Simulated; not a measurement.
# ZrRu, PBE: a self-consistent calculation at fixed positions

Program: an electronic-structure code (development build), plane waves with its own PAW datasets. The cell is a known structure type with other elements put in, then strained and with its atoms displaced. It was generated, and needn't be a real material.

## Input

Lengths are in Å, energies in eV and positions fractional. Keys for the starting density, mixing and convergence are left out.

```yaml
crystal:
  lattice:
    - [3.068462, 0.0444, 0.016152]
    - [0.0444, 3.192639, 0.021382]
    - [0.016152, 0.021382, 3.202012]
  atoms:
    - { symbol: Zr, position: [0.509531, 0.506156, 0.518803] }
    - { symbol: Ru, position: [0.993804, 0.019699, 0.00416] }
kpoints:
  mp_grid: { grid: [6, 6, 6], shift: [0.5, 0.0, 0.5] }
magnetization:
  spin_polarized: false
scf:
  occupations: { method: fermi_dirac }
  lower_state_search: "off"
hamiltonian:
  pseudopotentials: { kind: paw }
  xc: pbe
basis:
  ecutwfc: 420
```

## Result

- Free energy: -10063.5174 eV per cell, -5031.7587 eV per atom (its zero depends on the PAW datasets)
- Energy extrapolated to zero smearing: -10063.5083 eV per cell
- Valence electrons: 28
- k-points at the start of the run: 108
- Spin: not polarised

Electrons near each atom are the smooth valence density's integral over a sphere (radii in Å: Zr 1.40, Ru 1.40). The spheres may overlap, only waves up to 11 Å⁻¹ are summed, and the values aren't ionic charges.

| Atom | Electrons |
|---|---|
| Zr 1 | 10.46 |
| Ru 2 | 15.47 |

Long-wave Fourier components of the smooth valence density, as its integral over the cell times exp(-iG·r), in electrons:

| h k l | d, Å | Re | Im |
|---|---|---|---|
| 0 0 1 | 3.202 | 3.90 | 0.50 |
| 0 1 0 | 3.192 | 3.79 | -1.03 |
| 1 0 0 | 3.067 | 3.77 | 0.76 |
| 0 1 1 | 2.275 | 10.9 | -1.67 |
| 0 1 -1 | 2.246 | 10.7 | -0.37 |
| 1 1 0 | 2.244 | 10.8 | -0.97 |
| 1 0 1 | 2.226 | 10.6 | -0.59 |
| 1 0 -1 | 2.204 | 10.5 | 0.65 |
| 1 -1 0 | 2.181 | 10.2 | 1.00 |
| 1 1 1 | 1.852 | 2.33 | 0.02 |
| 1 1 -1 | 1.823 | 2.23 | -0.33 |
| 1 -1 -1 | 1.804 | 2.13 | 0.64 |
| 1 -1 1 | 1.801 | 2.18 | 0.98 |
| 0 0 2 | 1.601 | 5.33 | -0.60 |

This state isn't known to be the ground state.
